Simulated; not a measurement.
# MoS2Li, a composed functional: a self-consistent calculation at fixed positions

Program: an electronic-structure code (development build), plane waves with its own PAW datasets. The cell is a known structure type with other elements put in, at an estimated volume. It was generated, and needn't be a real material.

## Input

Lengths are in Å, energies in eV and positions fractional. Keys for the starting density, mixing and convergence are left out.

```yaml
crystal:
  lattice:
    - [1.753164, 3.036565, 0.0]
    - [-1.753164, 3.036565, 0.0]
    - [0.0, 0.0, 6.107665]
  atoms:
    - { symbol: Mo, position: [0.0, 0.0, 0.0] }
    - { symbol: S, position: [0.3333, 0.3334, 0.2247] }
    - { symbol: S, position: [0.6667, 0.6666, 0.7753] }
    - { symbol: Li, position: [0.0, 0.0, 0.5] }
kpoints:
  mp_grid: { grid: [6, 6, 3], shift: [0.0, 0.0, 0.0] }
magnetization:
  spin_polarized: false
scf:
  occupations: { method: fermi_dirac }
  lower_state_search: "off"
hamiltonian:
  pseudopotentials: { kind: paw }
  xc: { exchange: r2scan, correlation: pbesol }
basis:
  ecutwfc: 500
```

## Result

- Free energy: -7001.3833 eV per cell, -1750.3458 eV per atom (its zero depends on the PAW datasets)
- Energy extrapolated to zero smearing: -7001.3385 eV per cell
- Valence electrons: 29
- k-points at the start of the run: 34
- Spin: not polarised

Electrons near each atom are the smooth valence density's integral over a sphere (radii in Å: Mo 1.40, S 1.32, Li 1.40). The spheres may overlap, only waves up to 11 Å⁻¹ are summed, and the values aren't ionic charges.

| Atom | Electrons |
|---|---|
| Mo 1 | 12.70 |
| S 2 | 5.61 |
| S 3 | 5.61 |
| Li 4 | 2.70 |

Long-wave Fourier components of the smooth valence density, as the integral over the cell of the density times exp(-iG·r), in electrons:

| h k l | d, Å | Re | Im |
|---|---|---|---|
| 0 0 1 | 6.108 | 10.9 | 0.00 |
| 0 0 2 | 3.054 | 4.36 | 0.00 |
| 0 1 0 | 3.037 | 6.93 | 0.00 |
| 1 1 0 | 3.037 | 6.93 | 0.00 |
| 1 0 0 | 3.037 | 6.93 | 0.00 |
| 0 1 1 | 2.719 | 1.04 | 0.00 |
| 0 1 -1 | 2.719 | 8.57 | 0.00 |
| 1 0 1 | 2.719 | 1.04 | 0.00 |
| 1 0 -1 | 2.719 | 8.57 | 0.00 |
| 1 1 1 | 2.719 | 8.57 | 0.00 |
| 1 1 -1 | 2.719 | 1.04 | 0.00 |
| 0 1 2 | 2.153 | 6.89 | 0.00 |
| 0 1 -2 | 2.153 | 8.06 | 0.00 |
| 1 0 2 | 2.153 | 6.89 | 0.00 |

This state isn't known to be the ground state.
